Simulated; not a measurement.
# SbReCa3, a composed functional: a self-consistent calculation at fixed positions

Program: an electronic-structure code (development build), plane waves with its own PAW datasets. The cell is a known structure type with other elements put in, at an estimated volume. It was generated, and needn't be a real material.

## Input

Lengths are in Å, energies in eV and positions fractional. Keys for the starting density, mixing and convergence are left out.

```yaml
crystal:
  lattice:
    - [4.940982, 0.0, 0.0]
    - [0.0, 4.940982, 0.0]
    - [0.0, 0.0, 4.940982]
  atoms:
    - { symbol: Sb, position: [0.5, 0.5, 0.5] }
    - { symbol: Re, position: [0.0, 0.0, 0.0] }
    - { symbol: Ca, position: [0.0, 0.5, 0.5] }
    - { symbol: Ca, position: [0.5, 0.0, 0.5] }
    - { symbol: Ca, position: [0.5, 0.5, 0.0] }
kpoints:
  mp_grid: { grid: [4, 4, 4], shift: [0.0, 0.0, 0.0] }
magnetization:
  spin_polarized: false
scf:
  occupations: { method: fermi_dirac }
  lower_state_search: "off"
hamiltonian:
  pseudopotentials: { kind: paw }
  xc: { exchange: pbe, correlation: lda }
basis:
  ecutwfc: 420
```

## Result

- Free energy: -23002.9525 eV per cell, -4600.5905 eV per atom (its zero depends on the PAW datasets)
- Energy extrapolated to zero smearing: -23002.8198 eV per cell
- Valence electrons: 60
- k-points at the start of the run: 10
- Spin: not polarised

Electrons near each atom are the smooth valence density's integral over a sphere (radii in Å: Sb 1.40, Re 1.40, Ca 1.40). The spheres may overlap, only waves up to 11 Å⁻¹ are summed, and the values aren't ionic charges.

| Atom | Electrons |
|---|---|
| Sb 1 | 14.08 |
| Re 2 | 13.30 |
| Ca 3 | 8.93 |
| Ca 4 | 8.93 |
| Ca 5 | 8.93 |

Long-wave Fourier components of the smooth valence density, as its integral over the cell times exp(-iG·r), in electrons:

| h k l | d, Å | Re | Im |
|---|---|---|---|
| 0 0 1 | 4.941 | -8.06 | 0.00 |
| 0 1 0 | 4.941 | -8.06 | 0.00 |
| 1 0 0 | 4.941 | -8.06 | 0.00 |
| 0 1 1 | 3.494 | 13.4 | 0.00 |
| 0 1 -1 | 3.494 | 13.4 | 0.00 |
| 1 0 1 | 3.494 | 13.4 | 0.00 |
| 1 0 -1 | 3.494 | 13.4 | 0.00 |
| 1 1 0 | 3.494 | 13.4 | 0.00 |
| 1 -1 0 | 3.494 | 13.4 | 0.00 |
| 1 1 1 | 2.853 | 15.5 | 0.00 |
| 1 1 -1 | 2.853 | 15.5 | 0.00 |
| 1 -1 1 | 2.853 | 15.5 | 0.00 |
| 1 -1 -1 | 2.853 | 15.5 | 0.00 |
| 0 0 2 | 2.470 | 28.1 | 0.00 |

This state isn't known to be the ground state.
